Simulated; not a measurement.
# OAs2Eu4, PBE: a self-consistent calculation at fixed positions

Program: an electronic-structure code (development build), plane waves with its own PAW datasets. The cell matches entry 2106461 of the Crystallography Open Database, at 0.989 times its volume per atom.

## Input

Lengths are in Å, energies in eV and positions fractional. Keys for the starting density, mixing and convergence are left out.

```yaml
crystal:
  lattice:
    - [0.0, 4.774825, 0.0]
    - [4.774825, 0.0, 0.0]
    - [2.387412, 2.387412, -8.066957]
  atoms:
    - { symbol: O, position: [0.5, 0.5, 0.0] }
    - { symbol: As, position: [0.1356, 0.1356, 0.7288] }
    - { symbol: As, position: [0.8644, 0.8644, 0.2712] }
    - { symbol: Eu, position: [0.3261, 0.3261, 0.3478] }
    - { symbol: Eu, position: [0.6739, 0.6739, 0.6522] }
    - { symbol: Eu, position: [0.5, 0.0, 0.0] }
    - { symbol: Eu, position: [0.0, 0.5, 0.0] }
kpoints:
  mp_grid: { grid: [4, 4, 3], shift: [0.0, 0.0, 0.0] }
magnetization:
  spin_polarized: false
scf:
  occupations: { method: fermi_dirac }
  lower_state_search: "off"
hamiltonian:
  pseudopotentials: { kind: paw }
  xc: pbe
basis:
  ecutwfc: 420
```

## Result

- Free energy: -45327.7880 eV per cell, -6475.3983 eV per atom (its zero depends on the PAW datasets)
- Energy extrapolated to zero smearing: -45326.1330 eV per cell
- Valence electrons: 104
- k-points at the start of the run: 17
- Spin: not polarised

Electrons near each atom are the smooth valence density's integral over a sphere (radii in Å: O 0.95, As 1.40, Eu 1.40). The spheres may overlap, only waves up to 11 Å⁻¹ are summed, and the values aren't ionic charges.

| Atom | Electrons |
|---|---|
| O 1 | 5.64 |
| As 2 | 14.01 |
| As 3 | 14.01 |
| Eu 4 | 14.69 |
| Eu 5 | 14.69 |
| Eu 6 | 14.87 |
| Eu 7 | 14.87 |

Long-wave Fourier components of the smooth valence density, as its integral over the cell times exp(-iG·r), in electrons:

| h k l | d, Å | Re | Im |
|---|---|---|---|
| 0 0 1 | 8.067 | 15.1 | 0.00 |
| 0 1 0 | 4.579 | -0.61 | 0.00 |
| 0 1 1 | 4.579 | -0.61 | 0.00 |
| 1 0 0 | 4.579 | -0.61 | 0.00 |
| 1 0 1 | 4.579 | -0.61 | 0.00 |
| 0 0 2 | 4.034 | -1.85 | 0.00 |
| 0 1 2 | 3.571 | -1.76 | 0.00 |
| 0 1 -1 | 3.571 | -1.76 | 0.00 |
| 1 0 2 | 3.571 | -1.76 | 0.00 |
| 1 0 -1 | 3.571 | -1.76 | 0.00 |
| 1 -1 0 | 3.376 | 26.5 | 0.00 |
| 1 1 1 | 3.376 | 26.5 | 0.00 |
| 1 -1 1 | 3.115 | -29.6 | 0.00 |
| 1 -1 -1 | 3.115 | -29.6 | 0.00 |

This state isn't known to be the ground state.
